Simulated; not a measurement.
# Sb2O8Cd2Li4, a composed functional: a self-consistent calculation at fixed positions

Program: an electronic-structure code (development build), plane waves with its own PAW datasets. The cell is a slab in vacuum. It was generated, and needn't be a real material.

## Input

Lengths are in Å, energies in eV and positions fractional. Keys for the starting density, mixing and convergence are left out.

```yaml
crystal:
  lattice:
    - [5.436185, 0.0, 0.0]
    - [0.340241, 9.154795, 0.0]
    - [0.0, 0.0, 20.77567206]
  atoms:
    - { symbol: Sb, position: [0.976621, 0.320041, 0.48046905] }
    - { symbol: Sb, position: [0.501162, 0.784806, 0.50979119] }
    - { symbol: O, position: [0.394791, 0.313676, 0.48012137] }
    - { symbol: O, position: [0.894912, 0.763936, 0.51212544] }
    - { symbol: O, position: [0.894818, 0.1428, 0.47546415] }
    - { symbol: O, position: [0.422288, 0.959158, 0.53276147] }
    - { symbol: O, position: [0.902207, 0.38754, 0.56417037] }
    - { symbol: O, position: [0.393732, 0.705191, 0.43235281] }
    - { symbol: Cd, position: [0.013261, 0.626065, 0.58878352] }
    - { symbol: Cd, position: [0.492026, 0.47892, 0.40927768] }
    - { symbol: Li, position: [0.49636, 0.1032, 0.4662114] }
    - { symbol: Li, position: [0.988141, 0.977827, 0.53076827] }
    - { symbol: Li, position: [0.530098, 0.406382, 0.56477417] }
    - { symbol: Li, position: [0.025323, 0.685627, 0.41974333] }
    - { symbol: O, position: [0.444249, 0.624165, 0.59086763] }
    - { symbol: O, position: [0.932873, 0.456868, 0.40913237] }
kpoints:
  mp_grid: { grid: [4, 2, 1], shift: [0.5, 0.5, 0.0] }
magnetization:
  spin_polarized: false
scf:
  occupations: { method: fermi_dirac }
  lower_state_search: "off"
hamiltonian:
  pseudopotentials: { kind: paw }
  xc: { exchange: { rpw86: 0.7, pbe: 0.3 }, correlation: lda }
efield:
  axis: 3
  dipole_correction: true
basis:
  ecutwfc: 420
```

## Result

- Free energy: -35307.7570 eV per cell, -2206.7348 eV per atom (its zero depends on the PAW datasets)
- Energy extrapolated to zero smearing: -35307.6840 eV per cell
- Valence electrons: 130
- k-points at the start of the run: 4
- Spin: not polarised

Electrons near each atom are the smooth valence density's integral over a sphere (radii in Å: Sb 1.40, O 0.95, Cd 1.40, Li 1.40). The spheres may overlap, only waves up to 11 Å⁻¹ are summed, and the values aren't ionic charges.

| Atom | Electrons |
|---|---|
| Sb 1 | 14.13 |
| Sb 2 | 14.01 |
| O 3 | 5.60 |
| O 4 | 5.65 |
| O 5 | 5.87 |
| O 6 | 5.85 |
| O 7 | 5.70 |
| O 8 | 5.73 |
| Cd 9 | 18.62 |
| Cd 10 | 18.68 |
| Li 11 | 2.97 |
| Li 12 | 2.84 |
| Li 13 | 2.90 |
| Li 14 | 2.75 |
| O 15 | 5.50 |
| O 16 | 5.62 |

Long-wave Fourier components of the smooth valence density, as its integral over the cell times exp(-iG·r), in electrons:

| h k l | d, Å | Re | Im |
|---|---|---|---|
| 0 0 1 | 20.776 | -118 | -1.48 |
| 0 0 2 | 10.388 | 88.0 | 2.43 |
| 0 1 0 | 9.155 | -42.0 | 13.4 |
| 0 1 1 | 8.377 | 23.6 | -6.68 |
| 0 1 -1 | 8.377 | 45.3 | -15.3 |
| 0 0 3 | 6.925 | -48.9 | -2.59 |
| 0 1 2 | 6.868 | 3.71 | -2.45 |
| 0 1 -2 | 6.868 | -33.2 | 12.0 |
| 0 1 3 | 5.523 | -30.9 | 10.9 |
| 0 1 -3 | 5.523 | 11.4 | -4.95 |
| 1 0 0 | 5.432 | -0.83 | 0.64 |
| 1 0 1 | 5.256 | 0.76 | 11.1 |
| 1 0 -1 | 5.256 | 0.63 | -13.1 |
| 0 0 4 | 5.194 | 12.9 | 2.13 |

This state isn't known to be the ground state.
